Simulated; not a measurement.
# Nd2Pd2Ir2, PBE +U: a self-consistent calculation at fixed positions

Program: an electronic-structure code (development build), plane waves with its own PAW datasets. The cell is a known structure type with other elements put in, then strained and with its atoms displaced. It was generated, and needn't be a real material.

## Input

Lengths are in Å, energies in eV and positions fractional. Keys for the starting density, mixing and convergence are left out.

```yaml
crystal:
  lattice:
    - [2.113016, 3.661985, 0.007812]
    - [-2.132018, 3.672956, 0.006314]
    - [0.002725, 0.014839, 7.731202]
  atoms:
    - { symbol: Nd, position: [0.002538, 0.009039, 0.482122], spin: 3.0 }
    - { symbol: Nd, position: [0.997218, 0.003866, 0.989919], spin: 3.0 }
    - { symbol: Pd, position: [0.645118, 0.679745, 0.741289], spin: 1.0 }
    - { symbol: Pd, position: [0.350338, 0.330128, 0.246329], spin: 1.0 }
    - { symbol: Ir, position: [0.321785, 0.306836, 0.755014], spin: 1.0 }
    - { symbol: Ir, position: [0.691673, 0.623318, 0.238176], spin: 1.0 }
kpoints:
  mp_grid: { grid: [5, 5, 3], shift: [0.5, 0.0, 0.0] }
magnetization:
  spin_polarized: true
scf:
  occupations: { method: fermi_dirac }
hamiltonian:
  pseudopotentials: { kind: paw }
  xc: pbe
  hubbard:
    projectors: all-electron-ortho-atomic
    sites:
      - { species: Ir, l: d, u_eff: 3.02 }
      - { species: Nd, l: f, u_eff: 3.55 }
      - { species: Pd, l: d, u_eff: 1.64 }
basis:
  ecutwfc: 420
```

## Result

- Free energy: -52473.7310 eV per cell, -8745.6218 eV per atom (its zero depends on the PAW datasets)
- Energy extrapolated to zero smearing: -52473.7122 eV per cell
- Valence electrons: 98
- k-points at the start of the run: 38
- Spin: collinear
- Total spin moment of the cell: about 6.0 μB

Electrons near each atom are the smooth valence density's integral over a sphere (radii in Å: Nd 1.40, Pd 1.40, Ir 1.40). The spheres may overlap, only waves up to 11 Å⁻¹ are summed, and the values aren't ionic charges. The spin moments are the program's own, from other spheres that don't overlap.

| Atom | Electrons | Spin moment, μB |
|---|---|---|
| Nd 1 | 11.47 | 3.02 |
| Nd 2 | 11.51 | 3.01 |
| Pd 3 | 17.75 | -0.03 |
| Pd 4 | 17.78 | -0.03 |
| Ir 5 | 16.29 | -0.07 |
| Ir 6 | 16.33 | -0.07 |

Long-wave Fourier components of the smooth valence density, as its integral over the cell times exp(-iG·r), in electrons:

| h k l | d, Å | Re | Im |
|---|---|---|---|
| 0 0 1 | 7.731 | 1.19 | -0.57 |
| 0 0 2 | 3.866 | -35.0 | -0.18 |
| 0 1 0 | 3.682 | -8.61 | -3.13 |
| 1 1 0 | 3.667 | -8.45 | -2.79 |
| 1 0 0 | 3.666 | -9.26 | 0.18 |
| 0 1 1 | 3.326 | -4.88 | 3.96 |
| 0 1 -1 | 3.323 | 3.88 | -4.76 |
| 1 1 1 | 3.318 | 4.14 | -3.12 |
| 1 0 1 | 3.316 | -0.04 | -1.58 |
| 1 0 -1 | 3.309 | -0.25 | 1.41 |
| 1 1 -1 | 3.309 | -4.78 | 4.82 |
| 0 1 2 | 2.668 | 31.8 | 4.83 |
| 1 1 2 | 2.666 | 27.4 | 3.78 |
| 0 1 -2 | 2.664 | 27.4 | -1.91 |

This state isn't known to be the ground state. An open f shell has many self-consistent states, and a run often ends in a higher one.
